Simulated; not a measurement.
# YBaFe2O5, BLYP +U: a self-consistent calculation at fixed positions

Program: an electronic-structure code (development build), plane waves with its own PAW datasets. The cell is strained, with displaced atoms. It was generated, and needn't be a real material.

## Input

Lengths are in Å, energies in eV and positions fractional. Keys for the starting density, mixing and convergence are left out.

```yaml
crystal:
  lattice:
    - [3.898231, 0.002869, -0.002009]
    - [0.002858, 3.880868, -0.000337]
    - [-0.003867, -0.000651, 7.506557]
  atoms:
    - { symbol: "Y", position: [0.987171, 0.035976, 0.522583] }
    - { symbol: Ba, position: [0.001267, 0.008993, 0.009603] }
    - { symbol: Fe, position: [0.481061, 0.547344, 0.265333], spin: 4.0 }
    - { symbol: Fe, position: [0.497196, 0.527289, 0.728401], spin: 4.0 }
    - { symbol: O, position: [0.516196, 0.536797, 0.007505] }
    - { symbol: O, position: [0.505939, 0.066353, 0.31746] }
    - { symbol: O, position: [0.482475, 0.024472, 0.6701] }
    - { symbol: O, position: [0.013529, 0.513914, 0.325509] }
    - { symbol: O, position: [0.001522, 0.526235, 0.667835] }
kpoints:
  mp_grid: { grid: [5, 5, 3], shift: [0.0, 0.0, 0.5] }
magnetization:
  spin_polarized: true
  magnetic_field: -255.38
scf:
  occupations: { method: fermi_dirac }
hamiltonian:
  pseudopotentials: { kind: paw }
  xc: blyp
  hubbard:
    projectors: all-electron-ortho-atomic
    sites: [{ species: Fe, l: d, u: 1.8, j: 0.74 }]
basis:
  ecutwfc: 420
```

## Result

- Free energy: -21658.8768 eV per cell, -2406.5419 eV per atom (its zero depends on the PAW datasets)
- Energy extrapolated to zero smearing: -21658.8266 eV per cell
- Valence electrons: 83
- k-points at the start of the run: 38
- Spin: collinear
- Total spin moment of the cell: about -8.3 μB

Electrons near each atom are the smooth valence density's integral over a sphere (radii in Å: Y 1.40, Ba 1.40, Fe 1.40, O 0.95). The spheres may overlap, only waves up to 11 Å⁻¹ are summed, and the values aren't ionic charges. The spin moments are the program's own, from other spheres that don't overlap.

| Atom | Electrons | Spin moment, μB |
|---|---|---|
| Y 1 | 9.11 | 0.00 |
| Ba 2 | 7.41 | 0.00 |
| Fe 3 | 16.11 | -3.30 |
| Fe 4 | 15.90 | -3.20 |
| O 5 | 5.70 | -0.24 |
| O 6 | 5.72 | -0.20 |
| O 7 | 5.78 | -0.15 |
| O 8 | 5.72 | -0.20 |
| O 9 | 5.78 | -0.15 |

Long-wave Fourier components of the smooth valence density, as the integral over the cell of the density times exp(-iG·r), in electrons:

| h k l | d, Å | Re | Im |
|---|---|---|---|
| 0 0 1 | 7.507 | -9.57 | 0.17 |
| 1 0 0 | 3.898 | -18.7 | -1.57 |
| 0 1 0 | 3.881 | -18.5 | 3.69 |
| 0 0 2 | 3.753 | -19.8 | -4.60 |
| 1 0 -1 | 3.461 | -3.18 | -0.31 |
| 1 0 1 | 3.458 | -5.08 | 1.40 |
| 0 1 -1 | 3.448 | -3.45 | 1.46 |
| 0 1 1 | 3.447 | -2.99 | 2.95 |
| 1 1 0 | 2.752 | 16.2 | -2.27 |
| 1 -1 0 | 2.748 | 15.4 | 5.13 |
| 1 0 -2 | 2.705 | 24.0 | 2.80 |
| 1 0 2 | 2.702 | 24.1 | 2.33 |
| 0 1 -2 | 2.698 | 22.2 | -3.28 |
| 0 1 2 | 2.698 | 23.5 | -4.90 |

A later search on this cell and these settings reached a state 4.2 meV per atom lower, so the state above isn't the ground state.
